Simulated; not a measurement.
# MnBe2SiC, PBE: a self-consistent calculation at fixed positions

Program: an electronic-structure code (development build), plane waves with its own PAW datasets. The cell is a crystal's, with a point defect. It was generated, and needn't be a real material.

## Input

Lengths are in Å, energies in eV and positions fractional. Keys for the starting density, mixing and convergence are left out.

```yaml
crystal:
  lattice:
    - [-0.034124, 2.685125, 2.80798]
    - [2.782709, -0.021926, 2.795782]
    - [2.741795, 2.632012, 0.018989]
  atoms:
    - { symbol: Mn, position: [0.984884, 0.995792, 0.995899] }
    - { symbol: Be, position: [0.265696, 0.172383, 0.246514] }
    - { symbol: Be, position: [0.730535, 0.697362, 0.81513] }
    - { symbol: Si, position: [0.533121, 0.489123, 0.50346] }
    - { symbol: C, position: [0.91271, 0.084858, 0.500143] }
kpoints:
  mp_grid: { grid: [6, 6, 6], shift: [0.5, 0.0, 0.5] }
magnetization:
  spin_polarized: false
scf:
  occupations: { method: fermi_dirac, width: 0.0237 }
  lower_state_search: "off"
hamiltonian:
  pseudopotentials: { kind: paw }
  xc: pbe
basis:
  ecutwfc: 420
```

## Result

- Free energy: -4965.2393 eV per cell, -993.0479 eV per atom (its zero depends on the PAW datasets)
- Energy extrapolated to zero smearing: -4965.2358 eV per cell
- Valence electrons: 27
- k-points at the start of the run: 108
- Spin: not polarised

Electrons near each atom are the smooth valence density's integral over a sphere (radii in Å: Mn 1.40, Be 1.31, Si 1.40, C 1.06). The spheres may overlap, only waves up to 11 Å⁻¹ are summed, and the values aren't ionic charges.

| Atom | Electrons |
|---|---|
| Mn 1 | 15.53 |
| Be 2 | 3.80 |
| Be 3 | 3.06 |
| Si 4 | 4.80 |
| C 5 | 4.87 |

Long-wave Fourier components of the smooth valence density, as its integral over the cell times exp(-iG·r), in electrons:

| h k l | d, Å | Re | Im |
|---|---|---|---|
| 1 0 0 | 3.209 | 11.7 | 2.70 |
| 0 1 0 | 3.190 | 12.0 | -1.13 |
| 1 1 1 | 3.155 | 6.54 | 1.72 |
| 0 0 1 | 3.126 | 7.23 | 0.22 |
| 1 1 0 | 2.792 | 12.1 | 0.58 |
| 0 1 1 | 2.779 | 7.80 | 1.54 |
| 1 0 1 | 2.669 | 7.46 | -0.03 |
| 1 2 1 | 1.972 | 6.17 | 2.15 |
| 1 0 -1 | 1.967 | 6.31 | -0.23 |
| 1 -1 0 | 1.952 | 7.92 | 1.61 |
| 2 1 1 | 1.940 | 5.99 | 1.05 |
| 0 1 -1 | 1.918 | 6.05 | 0.86 |
| 1 1 2 | 1.899 | 8.32 | 1.29 |
| 2 1 0 | 1.685 | 6.67 | 1.71 |

This state isn't known to be the ground state.
